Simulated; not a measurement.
# K3CrF6, a composed functional: a self-consistent calculation at fixed positions

Program: an electronic-structure code (development build), plane waves with its own PAW datasets. The cell is a known structure type with other elements put in, at an estimated volume. It was generated, and needn't be a real material.

## Input

Lengths are in Å, energies in eV and positions fractional. Keys for the starting density, mixing and convergence are left out.

```yaml
crystal:
  lattice:
    - [0.0, 4.33264683, 4.33264683]
    - [4.33264683, 0.0, 4.33264683]
    - [4.33264683, 4.33264683, 0.0]
  atoms:
    - { symbol: K, position: [0.25, 0.25, 0.25] }
    - { symbol: K, position: [0.75, 0.75, 0.75] }
    - { symbol: K, position: [0.0, 0.0, 0.0] }
    - { symbol: Cr, position: [0.5, 0.5, 0.5] }
    - { symbol: F, position: [0.7098, 0.2902, 0.2902] }
    - { symbol: F, position: [0.2902, 0.7098, 0.2902] }
    - { symbol: F, position: [0.2902, 0.7098, 0.7098] }
    - { symbol: F, position: [0.7098, 0.2902, 0.7098] }
    - { symbol: F, position: [0.2902, 0.2902, 0.7098] }
    - { symbol: F, position: [0.7098, 0.7098, 0.2902] }
kpoints:
  mp_grid: { grid: [4, 4, 4], shift: [0.0, 0.0, 0.0] }
magnetization:
  spin_polarized: false
scf:
  occupations: { method: fermi_dirac }
  lower_state_search: "off"
hamiltonian:
  pseudopotentials: { kind: paw }
  xc: { exchange: r2scan, correlation: pbe }
basis:
  ecutwfc: 500
```

## Result

- Free energy: -12879.0003 eV per cell, -1287.9000 eV per atom (its zero depends on the PAW datasets)
- Energy extrapolated to zero smearing: -12878.7968 eV per cell
- Valence electrons: 83
- k-points at the start of the run: 8
- Spin: not polarised

Electrons near each atom are the smooth valence density's integral over a sphere (radii in Å: K 1.40, Cr 1.40, F 0.96). The spheres may overlap, only waves up to 11 Å⁻¹ are summed, and the values aren't ionic charges.

| Atom | Electrons |
|---|---|
| K 1 | 7.79 |
| K 2 | 7.79 |
| K 3 | 7.92 |
| Cr 4 | 15.58 |
| F 5 | 6.81 |
| F 6 | 6.81 |
| F 7 | 6.81 |
| F 8 | 6.81 |
| F 9 | 6.81 |
| F 10 | 6.81 |

Long-wave Fourier components of the smooth valence density, as its integral over the cell times exp(-iG·r), in electrons:

| h k l | d, Å | Re | Im |
|---|---|---|---|
| 0 0 1 | 5.003 | -14.5 | 0.00 |
| 0 1 0 | 5.003 | -14.5 | 0.00 |
| 1 0 0 | 5.003 | -14.5 | 0.00 |
| 1 1 1 | 5.003 | -14.5 | 0.00 |
| 0 1 1 | 4.333 | 19.0 | 0.00 |
| 1 0 1 | 4.333 | 19.0 | 0.00 |
| 1 1 0 | 4.333 | 19.0 | 0.00 |
| 0 1 -1 | 3.064 | 16.4 | 0.00 |
| 1 0 -1 | 3.064 | 16.4 | 0.00 |
| 1 1 2 | 3.064 | 16.4 | 0.00 |
| 1 2 1 | 3.064 | 16.4 | 0.00 |
| 1 -1 0 | 3.064 | 16.4 | 0.00 |
| 2 1 1 | 3.064 | 16.4 | 0.00 |
| 0 1 2 | 2.613 | -2.07 | 0.00 |

This state isn't known to be the ground state.
